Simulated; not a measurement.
# LiBC4N4, PBE: a self-consistent calculation at fixed positions

Program: an electronic-structure code (development build), plane waves with its own PAW datasets. The cell is strained, with displaced atoms. It was generated, and needn't be a real material.

## Input

Lengths are in Å, energies in eV and positions fractional. Keys for the starting density, mixing and convergence are left out.

```yaml
crystal:
  lattice:
    - [5.700861, 0.057028, 0.017445]
    - [0.057028, 5.625268, 0.008102]
    - [0.017445, 0.008102, 5.571165]
  atoms:
    - { symbol: Li, position: [0.49835, 0.500518, 0.500211] }
    - { symbol: B, position: [0.999382, 0.001278, 0.996565] }
    - { symbol: C, position: [0.83208, 0.167505, 0.166699] }
    - { symbol: C, position: [0.163928, 0.166182, 0.830204] }
    - { symbol: C, position: [0.167903, 0.834849, 0.168021] }
    - { symbol: C, position: [0.826209, 0.836006, 0.833051] }
    - { symbol: "N", position: [0.712387, 0.287281, 0.290702] }
    - { symbol: "N", position: [0.287663, 0.286594, 0.713341] }
    - { symbol: "N", position: [0.288446, 0.714719, 0.284713] }
    - { symbol: "N", position: [0.713205, 0.712231, 0.713724] }
kpoints:
  mp_grid: { grid: [3, 3, 3], shift: [0.0, 0.0, 0.0] }
magnetization:
  spin_polarized: false
scf:
  occupations: { method: fermi_dirac }
  lower_state_search: "off"
hamiltonian:
  pseudopotentials: { kind: paw }
  xc: pbe
basis:
  ecutwfc: 420
```

## Result

- Free energy: -2900.4048 eV per cell, -290.0405 eV per atom (its zero depends on the PAW datasets)
- Energy extrapolated to zero smearing: -2900.4048 eV per cell
- Valence electrons: 42
- k-points at the start of the run: 14
- Spin: not polarised

Electrons near each atom are the smooth valence density's integral over a sphere (radii in Å: Li 1.40, B 1.15, C 1.06, N 1.02). The spheres may overlap, only waves up to 11 Å⁻¹ are summed, and the values aren't ionic charges.

| Atom | Electrons |
|---|---|
| Li 1 | 3.09 |
| B 2 | 3.66 |
| C 3 | 4.66 |
| C 4 | 4.64 |
| C 5 | 4.71 |
| C 6 | 4.65 |
| N 7 | 5.24 |
| N 8 | 5.22 |
| N 9 | 5.29 |
| N 10 | 5.25 |

Long-wave Fourier components of the smooth valence density, as its integral over the cell times exp(-iG·r), in electrons:

| h k l | d, Å | Re | Im |
|---|---|---|---|
| 1 0 0 | 5.700 | 2.13 | 0.10 |
| 0 1 0 | 5.624 | 2.40 | -0.05 |
| 0 0 1 | 5.571 | 2.19 | 0.08 |
| 1 1 0 | 4.044 | 7.71 | -0.18 |
| 1 0 1 | 3.996 | 7.48 | 0.04 |
| 1 0 -1 | 3.972 | 7.67 | -0.07 |
| 1 -1 0 | 3.964 | 7.59 | 0.16 |
| 0 1 1 | 3.964 | 7.70 | 0.16 |
| 0 1 -1 | 3.953 | 7.52 | 0.10 |
| 1 1 1 | 3.283 | 0.57 | -19.7 |
| 1 1 -1 | 3.263 | 0.60 | 19.5 |
| 1 -1 1 | 3.233 | 0.48 | 19.7 |
| 1 -1 -1 | 3.226 | 0.76 | -19.3 |
| 2 0 0 | 2.850 | -12.7 | -0.03 |

This state isn't known to be the ground state.
